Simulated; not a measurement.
# Yb2O4ClGd, r2SCAN: a self-consistent calculation at fixed positions

Program: an electronic-structure code (development build), plane waves with its own PAW datasets. The cell is a known structure type with other elements put in, at an estimated volume. It was generated, and needn't be a real material.

## Input

Lengths are in Å, energies in eV and positions fractional. Keys for the starting density, mixing and convergence are left out.

```yaml
crystal:
  lattice:
    - [3.765059, 0.0, 0.0]
    - [0.0, 3.765059, 0.0]
    - [0.0, 0.0, 8.666583]
  atoms:
    - { symbol: Yb, position: [0.5, 0.5, 0.7172] }
    - { symbol: Yb, position: [0.5, 0.5, 0.2828] }
    - { symbol: O, position: [0.5, 0.0, 0.842] }
    - { symbol: O, position: [0.0, 0.5, 0.842] }
    - { symbol: O, position: [0.5, 0.0, 0.158] }
    - { symbol: O, position: [0.0, 0.5, 0.158] }
    - { symbol: Cl, position: [0.0, 0.0, 0.5] }
    - { symbol: Gd, position: [0.0, 0.0, 0.0] }
kpoints:
  mp_grid: { grid: [5, 5, 2], shift: [0.5, 0.5, 0.5] }
magnetization:
  spin_polarized: false
scf:
  occupations: { method: methfessel_paxton, width: 0.0127 }
hamiltonian:
  pseudopotentials: { kind: paw }
  xc: r2scan
basis:
  ecutwfc: 500
```

## Result

- Free energy: -40321.6546 eV per cell, -5040.2068 eV per atom (its zero depends on the PAW datasets)
- Energy extrapolated to zero smearing: -40321.6544 eV per cell
- Valence electrons: 97
- k-points at the start of the run: 25 (the crystal's symmetry wasn't imposed)
- Spin: not polarised

Electrons near each atom are the smooth valence density's integral over a sphere (radii in Å: Yb 1.40, O 0.95, Cl 1.28, Gd 1.40). The spheres may overlap, only waves up to 11 Å⁻¹ are summed, and the values aren't ionic charges.

| Atom | Electrons |
|---|---|
| Yb 1 | 22.28 |
| Yb 2 | 22.28 |
| O 3 | 5.76 |
| O 4 | 5.76 |
| O 5 | 5.76 |
| O 6 | 5.76 |
| Cl 7 | 6.22 |
| Gd 8 | 15.88 |

Long-wave Fourier components of the smooth valence density, as its integral over the cell times exp(-iG·r), in electrons:

| h k l | d, Å | Re | Im |
|---|---|---|---|
| 0 0 1 | 8.667 | 13.8 | 0.00 |
| 0 0 2 | 4.333 | -26.1 | 0.00 |
| 0 1 0 | 3.765 | -19.8 | 0.00 |
| 1 0 0 | 3.765 | -19.8 | 0.00 |
| 0 1 1 | 3.453 | 14.6 | 0.00 |
| 0 1 -1 | 3.453 | 14.6 | 0.00 |
| 1 0 1 | 3.453 | 14.6 | 0.00 |
| 1 0 -1 | 3.453 | 14.6 | 0.00 |
| 0 0 3 | 2.889 | 7.87 | 0.00 |
| 0 1 2 | 2.842 | 42.4 | 0.00 |
| 0 1 -2 | 2.842 | 42.4 | 0.00 |
| 1 0 2 | 2.842 | 42.4 | 0.00 |
| 1 0 -2 | 2.842 | 42.4 | 0.00 |
| 1 1 0 | 2.662 | 25.8 | 0.00 |

This state isn't known to be the ground state.
